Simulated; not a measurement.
# Se4Co4, PBE: a self-consistent calculation at fixed positions

Program: an electronic-structure code (development build), plane waves with its own PAW datasets. The cell matches entry 1540201 of the Crystallography Open Database, at 1.007 times its volume per atom.

## Input

Lengths are in Å, energies in eV and positions fractional. Keys for the starting density, mixing and convergence are left out.

```yaml
crystal:
  lattice:
    - [1.81404066, 3.14200862, 0.0]
    - [-1.81404066, 3.14200862, 5.21160851]
    - [3.62808131, 0.0, 5.21160851]
  atoms:
    - { symbol: Se, position: [0.375, 0.2917, 0.9583] }
    - { symbol: Se, position: [0.875, 0.7917, 0.4583] }
    - { symbol: Se, position: [0.12495, 0.20835, 0.54165] }
    - { symbol: Se, position: [0.62495, 0.70835, 0.04165] }
    - { symbol: Co, position: [0.0, 0.0, 0.0], spin: 3, spin_axis: [-0.50002, 0.86602, 0.0] }
    - { symbol: Co, position: [0.5, 0.5, 0.5], spin: 3, spin_axis: [-0.49998, -0.86604, 0.0] }
    - { symbol: Co, position: [0.25, 0.75, 0.75], spin: 3, spin_axis: [1.0, 3.0e-05, 0.0] }
    - { symbol: Co, position: [0.75, 0.25, 0.25], spin: 3, spin_axis: [-0.50003, 0.86601, 0.0] }
kpoints:
  mp_grid: { grid: [5, 4, 4], shift: [0.5, 0.5, 0.5] }
magnetization:
  noncollinear: true
  spin_orbit: false
scf:
  occupations: { method: gaussian, width: 0.2385 }
hamiltonian:
  pseudopotentials: { kind: paw }
  xc: pbe
basis:
  ecutwfc: 420
```

## Result

- Free energy: -42382.0176 eV per cell, -5297.7522 eV per atom (its zero depends on the PAW datasets)
- Energy extrapolated to zero smearing: -42381.9120 eV per cell
- Valence electrons: 132
- k-points at the start of the run: 40
- Spin: spinor wavefunctions
- Total spin moment of the cell: about (0.0, 0.0, 0.0) μB

Electrons near each atom are the smooth valence density's integral over a sphere (radii in Å: Se 1.40, Co 1.39). The spheres may overlap, only waves up to 11 Å⁻¹ are summed, and the values aren't ionic charges. The spin moments are the program's own, under a smooth weight round each atom that overlaps its neighbours', so an atom can show some of a neighbour's spin and they needn't add up to the total.

| Atom | Electrons | Spin moment (x, y, z), μB |
|---|---|---|
| Se 1 | 15.21 | 0.00, 0.00, 0.00 |
| Se 2 | 15.21 | 0.00, 0.00, 0.00 |
| Se 3 | 15.21 | 0.00, 0.00, 0.00 |
| Se 4 | 15.21 | 0.00, 0.00, 0.00 |
| Co 5 | 16.88 | 0.15, 0.56, 0.00 |
| Co 6 | 16.88 | -0.15, -0.56, 0.00 |
| Co 7 | 16.88 | 0.56, -0.15, 0.00 |
| Co 8 | 16.88 | -0.56, 0.15, 0.00 |

Long-wave Fourier components of the smooth valence density, as its integral over the cell times exp(-iG·r), in electrons:

| h k l | d, Å | Re | Im |
|---|---|---|---|
| 1 0 1 | 3.142 | 29.3 | -0.01 |
| 0 1 -1 | 3.142 | 29.3 | 0.01 |
| 1 1 0 | 3.142 | 29.3 | 0.00 |
| 1 -1 0 | 2.691 | 34.8 | 0.01 |
| 0 2 0 | 2.691 | -34.8 | 0.01 |
| 1 1 2 | 2.691 | -34.8 | -0.01 |
| 0 0 2 | 2.691 | 34.8 | 0.01 |
| 1 2 1 | 2.691 | 34.8 | 0.00 |
| 1 0 -1 | 2.691 | -34.8 | 0.00 |
| 0 2 2 | 2.606 | 7.43 | 0.00 |
| 1 -2 -1 | 2.006 | 54.0 | 0.00 |
| 0 3 1 | 2.006 | 54.0 | 0.00 |
| 1 2 3 | 2.006 | 54.0 | 0.00 |
| 0 1 3 | 2.006 | 54.0 | 0.00 |

This state isn't known to be the ground state.
